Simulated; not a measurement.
# Tl4Mo2Sr2, PBE: a self-consistent calculation at fixed positions

Program: an electronic-structure code (development build), plane waves with its own PAW datasets. The cell is a known structure type with other elements put in, then strained and with its atoms displaced. It was generated, and needn't be a real material.

## Input

Lengths are in Å, energies in eV and positions fractional. Keys for the starting density, mixing and convergence are left out.

```yaml
crystal:
  lattice:
    - [4.433679, 0.113273, 0.114223]
    - [2.078171, -5.588564, 0.084739]
    - [-0.207003, 0.0409, -8.478401]
  atoms:
    - { symbol: Tl, position: [0.197922, 0.713229, 0.444348] }
    - { symbol: Tl, position: [0.891942, 0.304618, 0.937257] }
    - { symbol: Tl, position: [0.848468, 0.264068, 0.545931] }
    - { symbol: Tl, position: [0.18591, 0.679134, 0.010626] }
    - { symbol: Mo, position: [0.331328, 0.423085, 0.744201] }
    - { symbol: Mo, position: [0.679207, 0.58062, 0.249348] }
    - { symbol: Sr, position: [0.37416, 0.144943, 0.225638] }
    - { symbol: Sr, position: [0.590513, 0.893241, 0.810549] }
kpoints:
  mp_grid: { grid: [4, 3, 2], shift: [0.0, 0.5, 0.0] }
magnetization:
  spin_polarized: false
scf:
  occupations: { method: fermi_dirac }
  lower_state_search: "off"
hamiltonian:
  pseudopotentials: { kind: paw }
  xc: pbe
basis:
  ecutwfc: 420
```

## Result

- Free energy: -62772.0617 eV per cell, -7846.5077 eV per atom (its zero depends on the PAW datasets)
- Energy extrapolated to zero smearing: -62771.9024 eV per cell
- Valence electrons: 100
- k-points at the start of the run: 14
- Spin: not polarised

Electrons near each atom are the smooth valence density's integral over a sphere (radii in Å: Tl 1.40, Mo 1.40, Sr 1.40). The spheres may overlap, only waves up to 11 Å⁻¹ are summed, and the values aren't ionic charges.

| Atom | Electrons |
|---|---|
| Tl 1 | 11.38 |
| Tl 2 | 11.49 |
| Tl 3 | 11.36 |
| Tl 4 | 11.52 |
| Mo 5 | 12.57 |
| Mo 6 | 12.47 |
| Sr 7 | 8.09 |
| Sr 8 | 8.14 |

Long-wave Fourier components of the smooth valence density, as its integral over the cell times exp(-iG·r), in electrons:

| h k l | d, Å | Re | Im |
|---|---|---|---|
| 0 0 1 | 8.470 | 4.48 | 2.55 |
| 0 1 0 | 5.639 | -21.4 | -1.71 |
| 0 1 -1 | 4.720 | -12.5 | 1.41 |
| 0 1 1 | 4.669 | 9.69 | 1.92 |
| 0 0 2 | 4.235 | -0.75 | 7.94 |
| 1 0 0 | 4.192 | -0.17 | -4.71 |
| 1 1 0 | 4.051 | 10.8 | -2.69 |
| 1 0 -1 | 3.824 | -2.61 | -2.86 |
| 1 1 -1 | 3.728 | 3.24 | -1.69 |
| 1 0 1 | 3.694 | 2.33 | 0.60 |
| 1 1 1 | 3.585 | -18.1 | 0.69 |
| 0 1 -2 | 3.405 | 8.86 | 2.24 |
| 0 1 2 | 3.368 | -4.64 | 2.78 |
| 1 0 -2 | 3.046 | 24.8 | -3.72 |

This state isn't known to be the ground state.
